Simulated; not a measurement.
# Si2Zr4, r2SCANh: a self-consistent calculation at fixed positions

Program: an electronic-structure code (development build), plane waves with its own PAW datasets. The cell is a crystal's, with a point defect. It was generated, and needn't be a real material.

## Input

Lengths are in Å, energies in eV and positions fractional. Keys for the starting density, mixing and convergence are left out.

```yaml
crystal:
  lattice:
    - [-0.072501, 0.075325, 5.386357]
    - [3.190009, -3.311991, 2.602631]
    - [3.211604, 3.261085, -2.691449]
  atoms:
    - { symbol: Si, position: [0.231927, 0.005448, 0.00132] }
    - { symbol: Zr, position: [0.760689, 0.998742, 0.000779] }
    - { symbol: Zr, position: [0.661209, 0.499581, 0.834613] }
    - { symbol: Zr, position: [0.170484, 0.172161, 0.504429] }
    - { symbol: Zr, position: [0.336064, 0.505417, 0.169025] }
    - { symbol: Si, position: [0.831936, 0.83233, 0.491493] }
kpoints:
  mp_grid: { grid: [3, 2, 2], shift: [0, 0, 0] }
magnetization:
  spin_polarized: false
scf:
  occupations: { method: cold, width: 0.0292 }
hamiltonian:
  pseudopotentials: { kind: paw }
  xc: r2scanh
basis:
  ecutwfc: 500
```

## Result

The hybrid ran on the mesh above. Its free energy and density were then corrected to a 4×4×4 mesh, by adding the change that an r2SCAN run showed between the two meshes.

- Free energy: -18057.1706 eV per cell, -3009.5284 eV per atom (its zero depends on the PAW datasets)
- Valence electrons: 56
- k-points at the start of the run: 8
- Spin: not polarised

Electrons near each atom are the smooth valence density's integral over a sphere (radii in Å: Si 1.40, Zr 1.40). The spheres may overlap, only waves up to 11 Å⁻¹ are summed, and the values aren't ionic charges.

| Atom | Electrons |
|---|---|
| Si 1 | 3.76 |
| Zr 2 | 10.65 |
| Zr 3 | 10.18 |
| Zr 4 | 10.11 |
| Zr 5 | 10.16 |
| Si 6 | 3.16 |

Long-wave Fourier components of the smooth valence density, as its integral over the cell times exp(-iG·r), in electrons:

| h k l | d, Å | Re | Im |
|---|---|---|---|
| 0 1 0 | 4.645 | -0.91 | -5.40 |
| 0 0 1 | 4.575 | 8.76 | -0.05 |
| 1 0 0 | 4.241 | -2.78 | 0.66 |
| 1 0 -1 | 4.175 | 3.33 | 11.5 |
| 1 1 -1 | 4.128 | -1.59 | 11.0 |
| 1 1 0 | 4.066 | 3.81 | 1.00 |
| 0 1 -1 | 3.323 | -2.72 | 4.64 |
| 0 1 1 | 3.200 | -1.81 | 4.64 |
| 2 1 -1 | 2.692 | 10.1 | 0.33 |
| 1 -1 0 | 2.640 | 11.2 | 4.44 |
| 1 -1 -1 | 2.593 | -9.76 | 3.88 |
| 1 0 1 | 2.587 | -11.8 | 7.89 |
| 1 1 -2 | 2.561 | -11.8 | 0.49 |
| 1 2 -1 | 2.559 | 9.76 | 3.77 |

This state isn't known to be the ground state.
